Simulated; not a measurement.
# Cl8K2PdHg2, a composed functional: a self-consistent calculation at fixed positions

Program: an electronic-structure code (development build), plane waves with its own PAW datasets. The cell is disordered. It was generated, and needn't be a real material.

## Input

Lengths are in Å, energies in eV and positions fractional. Keys for the starting density, mixing and convergence are left out.

```yaml
crystal:
  lattice:
    - [8.434185, 1.938996, -0.839563]
    - [0.498508, 6.63577, -0.246356]
    - [0.386215, 0.974128, 7.514143]
  atoms:
    - { symbol: Cl, position: [0.851414, 0.248409, 0.279042] }
    - { symbol: Cl, position: [0.879553, 0.517858, 0.53069] }
    - { symbol: K, position: [0.410968, 0.022049, 0.90006] }
    - { symbol: K, position: [0.256004, 0.244501, 0.376162] }
    - { symbol: Pd, position: [0.710811, 0.990955, 0.548891] }
    - { symbol: Cl, position: [0.725163, 0.760226, 0.216417] }
    - { symbol: Cl, position: [0.964546, 0.497077, 0.029667] }
    - { symbol: Hg, position: [0.069325, 0.812159, 0.402929] }
    - { symbol: Hg, position: [0.525927, 0.570401, 0.463021] }
    - { symbol: Cl, position: [0.242903, 0.616932, 0.012219] }
    - { symbol: Cl, position: [0.786799, 0.110491, 0.957482] }
    - { symbol: Cl, position: [0.6871, 0.53704, 0.82325] }
    - { symbol: Cl, position: [0.019284, 0.103066, 0.708188] }
kpoints:
  mp_grid: { grid: [2, 3, 3], shift: [0.5, 0.5, 0.0] }
magnetization:
  spin_polarized: false
scf:
  occupations: { method: fermi_dirac }
  lower_state_search: "off"
hamiltonian:
  pseudopotentials: { kind: paw }
  xc:
    exchange: { pbe: { weight: 1.0, kappa: 0.876, mu: 0.2128 } }
    correlation: pbe
basis:
  ecutwfc: 420
```

## Result

- Free energy: -46281.7802 eV per cell, -3560.1369 eV per atom (its zero depends on the PAW datasets)
- Energy extrapolated to zero smearing: -46281.5305 eV per cell
- Valence electrons: 132
- k-points at the start of the run: 9
- Spin: not polarised

Electrons near each atom are the smooth valence density's integral over a sphere (radii in Å: Cl 1.28, K 1.40, Pd 1.40, Hg 1.40). The spheres may overlap, only waves up to 11 Å⁻¹ are summed, and the values aren't ionic charges.

| Atom | Electrons |
|---|---|
| Cl 1 | 6.01 |
| Cl 2 | 6.02 |
| K 3 | 7.77 |
| K 4 | 7.78 |
| Pd 5 | 16.78 |
| Cl 6 | 6.03 |
| Cl 7 | 5.97 |
| Hg 8 | 18.37 |
| Hg 9 | 18.39 |
| Cl 10 | 6.05 |
| Cl 11 | 5.98 |
| Cl 12 | 6.01 |
| Cl 13 | 6.05 |

Long-wave Fourier components of the smooth valence density, as its integral over the cell times exp(-iG·r), in electrons:

| h k l | d, Å | Re | Im |
|---|---|---|---|
| 1 0 0 | 8.289 | 6.84 | 21.6 |
| 0 0 1 | 7.544 | -34.1 | -9.93 |
| 0 1 0 | 6.320 | 1.90 | 15.1 |
| 1 1 0 | 5.968 | 10.9 | 3.44 |
| 1 0 -1 | 5.719 | 9.57 | -0.97 |
| 1 0 1 | 5.449 | -4.99 | -17.5 |
| 0 1 1 | 5.117 | 5.86 | -4.24 |
| 1 1 1 | 4.834 | -8.53 | -11.3 |
| 0 1 -1 | 4.612 | -11.8 | -21.1 |
| 1 1 -1 | 4.540 | -20.5 | -3.77 |
| 1 -1 0 | 4.424 | 7.56 | 4.39 |
| 2 0 0 | 4.144 | -0.68 | -10.4 |
| 2 1 0 | 4.075 | 4.86 | 9.18 |
| 1 -1 -1 | 3.993 | -19.3 | 5.03 |

This state isn't known to be the ground state.
